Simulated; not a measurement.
# La3Sn7Co2, r2SCAN: a self-consistent calculation at fixed positions

Program: an electronic-structure code (development build), plane waves with its own PAW datasets. The cell is strained, with displaced atoms. It was generated, and needn't be a real material.

## Input

Lengths are in Å, energies in eV and positions fractional. Keys for the starting density, mixing and convergence are left out.

```yaml
crystal:
  lattice:
    - [4.590987, 0.036482, 0.031531]
    - [2.18581, -13.591082, 0.031077]
    - [-0.031599, 0.005104, -4.459473]
  atoms:
    - { symbol: La, position: [0.159562, 0.638083, 0.982411] }
    - { symbol: La, position: [0.806134, 0.369482, 0.000905] }
    - { symbol: Sn, position: [0.057475, 0.818354, 0.51661] }
    - { symbol: Sn, position: [0.905044, 0.181917, 0.515508] }
    - { symbol: La, position: [0.483599, 0.00938, 0.506229] }
    - { symbol: Sn, position: [0.992533, 0.004673, 0.028545] }
    - { symbol: Sn, position: [0.281268, 0.435342, 0.498513] }
    - { symbol: Sn, position: [0.761043, 0.555248, 0.512858] }
    - { symbol: Sn, position: [0.376204, 0.183052, 0.017059] }
    - { symbol: Sn, position: [0.597463, 0.803403, 0.027973] }
    - { symbol: Co, position: [0.375852, 0.255462, 0.471074] }
    - { symbol: Co, position: [0.607576, 0.734782, 0.489384] }
kpoints:
  mp_grid: { grid: [4, 2, 4], shift: [0.0, 0.0, 0.0] }
magnetization:
  spin_polarized: false
scf:
  occupations: { method: fermi_dirac }
  lower_state_search: "off"
hamiltonian:
  pseudopotentials: { kind: paw }
  xc: r2scan
basis:
  ecutwfc: 500
```

## Result

- Free energy: -71332.9816 eV per cell, -5944.4151 eV per atom (its zero depends on the PAW datasets)
- Energy extrapolated to zero smearing: -71332.8788 eV per cell
- Valence electrons: 165
- k-points at the start of the run: 20
- Spin: not polarised

Electrons near each atom are the smooth valence density's integral over a sphere (radii in Å: La 1.40, Sn 1.40, Co 1.39). The spheres may overlap, only waves up to 11 Å⁻¹ are summed, and the values aren't ionic charges.

| Atom | Electrons |
|---|---|
| La 1 | 8.22 |
| La 2 | 8.20 |
| Sn 3 | 12.38 |
| Sn 4 | 12.44 |
| La 5 | 8.31 |
| Sn 6 | 12.29 |
| Sn 7 | 12.48 |
| Sn 8 | 12.50 |
| Sn 9 | 12.52 |
| Sn 10 | 12.49 |
| Co 11 | 17.12 |
| Co 12 | 17.07 |

Long-wave Fourier components of the smooth valence density, as its integral over the cell times exp(-iG·r), in electrons:

| h k l | d, Å | Re | Im |
|---|---|---|---|
| 0 1 0 | 13.608 | 4.02 | -1.08 |
| 0 2 0 | 6.804 | -28.7 | -4.06 |
| 1 0 0 | 4.538 | -11.1 | 0.35 |
| 0 3 0 | 4.536 | -14.8 | -5.65 |
| 1 1 0 | 4.514 | -17.8 | -0.89 |
| 0 0 1 | 4.459 | -33.7 | -4.72 |
| 0 1 -1 | 4.240 | 17.6 | 3.68 |
| 0 1 1 | 4.234 | 13.7 | -1.79 |
| 1 -1 0 | 4.122 | 27.0 | -2.66 |
| 1 2 0 | 4.070 | 27.1 | 0.91 |
| 0 2 -1 | 3.734 | 13.6 | -3.33 |
| 0 2 1 | 3.725 | 16.3 | 2.95 |
| 1 -2 0 | 3.537 | 18.6 | 1.51 |
| 1 3 0 | 3.482 | 9.92 | 4.68 |

This state isn't known to be the ground state.
